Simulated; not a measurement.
# O2S6Na6P2, LDA: a self-consistent calculation at fixed positions

Program: an electronic-structure code (development build), plane waves with its own PAW datasets. The cell is a slab in vacuum. It was generated, and needn't be a real material.

## Input

Lengths are in Å, energies in eV and positions fractional. Keys for the starting density, mixing and convergence are left out.

```yaml
crystal:
  lattice:
    - [7.38388, 0.0, 0.0]
    - [-0.001946, 5.862027, 0.0]
    - [0.0, 0.0, 25.05991977]
  atoms:
    - { symbol: O, position: [0.09045, 0.38812, 0.51393282] }
    - { symbol: O, position: [0.61284, 0.891243, 0.62832575] }
    - { symbol: S, position: [0.31326, 0.719942, 0.46226557] }
    - { symbol: S, position: [0.598036, 0.219728, 0.39303502] }
    - { symbol: Na, position: [0.058002, 0.743913, 0.37227241] }
    - { symbol: Na, position: [0.850308, 0.251598, 0.48122498] }
    - { symbol: Na, position: [0.554757, 0.751104, 0.54578987] }
    - { symbol: Na, position: [0.147773, 0.246738, 0.59673874] }
    - { symbol: S, position: [0.881094, 0.769558, 0.48060126] }
    - { symbol: S, position: [0.027265, 0.278617, 0.37125844] }
    - { symbol: S, position: [0.159146, 0.773158, 0.58482719] }
    - { symbol: S, position: [0.560227, 0.280926, 0.5610459] }
    - { symbol: P, position: [0.099088, 0.64749, 0.51012897] }
    - { symbol: P, position: [0.618415, 0.145165, 0.62874156] }
    - { symbol: Na, position: [0.617281, 0.716853, 0.38746108] }
    - { symbol: Na, position: [0.292137, 0.202159, 0.46468493] }
kpoints:
  mp_grid: { grid: [3, 3, 1], shift: [0.0, 0.5, 0.0] }
magnetization:
  spin_polarized: false
scf:
  occupations: { method: fermi_dirac }
hamiltonian:
  pseudopotentials: { kind: paw }
  xc: lda
basis:
  ecutwfc: 420
efield:
  axis: 3
  dipole_correction: true
```

## Result

- Free energy: -16586.9309 eV per cell, -1036.6832 eV per atom (its zero depends on the PAW datasets)
- Energy extrapolated to zero smearing: -16586.8424 eV per cell
- Valence electrons: 112
- k-points at the start of the run: 5
- Spin: not polarised

Electrons near each atom are the smooth valence density's integral over a sphere (radii in Å: O 0.95, S 1.32, Na 1.40, P 1.39). The spheres may overlap, only waves up to 11 Å⁻¹ are summed, and the values aren't ionic charges.

| Atom | Electrons |
|---|---|
| O 1 | 5.90 |
| O 2 | 5.80 |
| S 3 | 5.48 |
| S 4 | 4.99 |
| Na 5 | 8.21 |
| Na 6 | 8.41 |
| Na 7 | 8.34 |
| Na 8 | 8.24 |
| S 9 | 5.61 |
| S 10 | 4.96 |
| S 11 | 5.39 |
| S 12 | 5.55 |
| P 13 | 6.98 |
| P 14 | 6.23 |
| Na 15 | 8.18 |
| Na 16 | 8.33 |

Long-wave Fourier components of the smooth valence density, as the integral over the cell of the density times exp(-iG·r), in electrons:

| h k l | d, Å | Re | Im |
|---|---|---|---|
| 0 0 1 | 25.060 | -95.9 | -3.76 |
| 0 0 2 | 12.530 | 56.5 | 4.37 |
| 0 0 3 | 8.353 | -14.4 | -1.10 |
| 1 0 0 | 7.384 | 2.89 | -2.99 |
| 1 0 1 | 7.083 | -1.86 | -3.24 |
| 1 0 -1 | 7.083 | -4.22 | 11.4 |
| 1 0 2 | 6.362 | 0.83 | 3.13 |
| 1 0 -2 | 6.362 | 6.46 | -15.5 |
| 0 0 4 | 6.265 | -11.4 | -3.82 |
| 0 1 0 | 5.862 | 0.11 | 0.02 |
| 0 1 1 | 5.708 | 5.60 | 6.26 |
| 0 1 -1 | 5.708 | -2.78 | -4.29 |
| 1 0 3 | 5.532 | -0.88 | 1.84 |
| 1 0 -3 | 5.532 | -9.15 | 12.3 |

This state isn't known to be the ground state.
